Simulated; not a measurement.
# F6K2Ir, r2SCAN: a self-consistent calculation at fixed positions

Program: an electronic-structure code (development build), plane waves with its own PAW datasets. The cell is strained, with displaced atoms. It was generated, and needn't be a real material.

## Input

Lengths are in Å, energies in eV and positions fractional. Keys for the starting density, mixing and convergence are left out.

```yaml
crystal:
  lattice:
    - [5.858503, 0.08331, -0.00381]
    - [-2.857103, 5.084327, -0.037633]
    - [-0.003061, -0.036678, 4.694868]
  atoms:
    - { symbol: F, position: [0.163564, 0.832473, 0.176386] }
    - { symbol: F, position: [0.163615, 0.332333, 0.181146] }
    - { symbol: F, position: [0.689205, 0.840688, 0.223368] }
    - { symbol: F, position: [0.814662, 0.124802, 0.744375] }
    - { symbol: F, position: [0.330449, 0.147405, 0.749606] }
    - { symbol: F, position: [0.829059, 0.675555, 0.755569] }
    - { symbol: K, position: [0.292847, 0.628817, 0.714739] }
    - { symbol: K, position: [0.66028, 0.35432, 0.306148] }
    - { symbol: Ir, position: [0.977437, 0.976425, 0.961791] }
kpoints:
  mp_grid: { grid: [4, 4, 4], shift: [0.5, 0.5, 0.5] }
magnetization:
  spin_polarized: false
scf:
  occupations: { method: cold, width: 0.0279 }
  lower_state_search: "off"
hamiltonian:
  pseudopotentials: { kind: paw }
  xc: r2scan
basis:
  ecutwfc: 500
```

## Result

- Free energy: -19895.5502 eV per cell, -2210.6167 eV per atom (its zero depends on the PAW datasets)
- Energy extrapolated to zero smearing: -19895.5500 eV per cell
- Valence electrons: 77
- k-points at the start of the run: 32
- Spin: not polarised

Electrons near each atom are the smooth valence density's integral over a sphere (radii in Å: F 0.96, K 1.40, Ir 1.40). The spheres may overlap, only waves up to 11 Å⁻¹ are summed, and the values aren't ionic charges.

| Atom | Electrons |
|---|---|
| F 1 | 6.73 |
| F 2 | 6.70 |
| F 3 | 6.73 |
| F 4 | 6.77 |
| F 5 | 6.69 |
| F 6 | 6.82 |
| K 7 | 7.81 |
| K 8 | 7.80 |
| Ir 9 | 16.60 |

Long-wave Fourier components of the smooth valence density, as the integral over the cell of the density times exp(-iG·r), in electrons:

| h k l | d, Å | Re | Im |
|---|---|---|---|
| 1 0 0 | 5.148 | 14.6 | 1.86 |
| 0 1 0 | 5.124 | 13.4 | 2.93 |
| 1 -1 0 | 5.024 | 15.2 | -0.59 |
| 0 0 1 | 4.694 | 15.5 | 4.63 |
| 0 1 -1 | 3.488 | 13.1 | -0.46 |
| 1 0 -1 | 3.484 | 13.7 | -5.27 |
| 1 0 1 | 3.454 | 14.5 | 0.44 |
| 1 -1 1 | 3.442 | 12.3 | 2.76 |
| 0 1 1 | 3.435 | 12.6 | 7.46 |
| 1 -1 -1 | 3.419 | 12.6 | -0.70 |
| 1 1 0 | 2.988 | 7.46 | 7.15 |
| 2 -1 0 | 2.928 | 8.29 | 6.14 |
| 1 -2 0 | 2.915 | 8.35 | -1.21 |
| 2 0 0 | 2.574 | -14.7 | 0.41 |

This state isn't known to be the ground state.
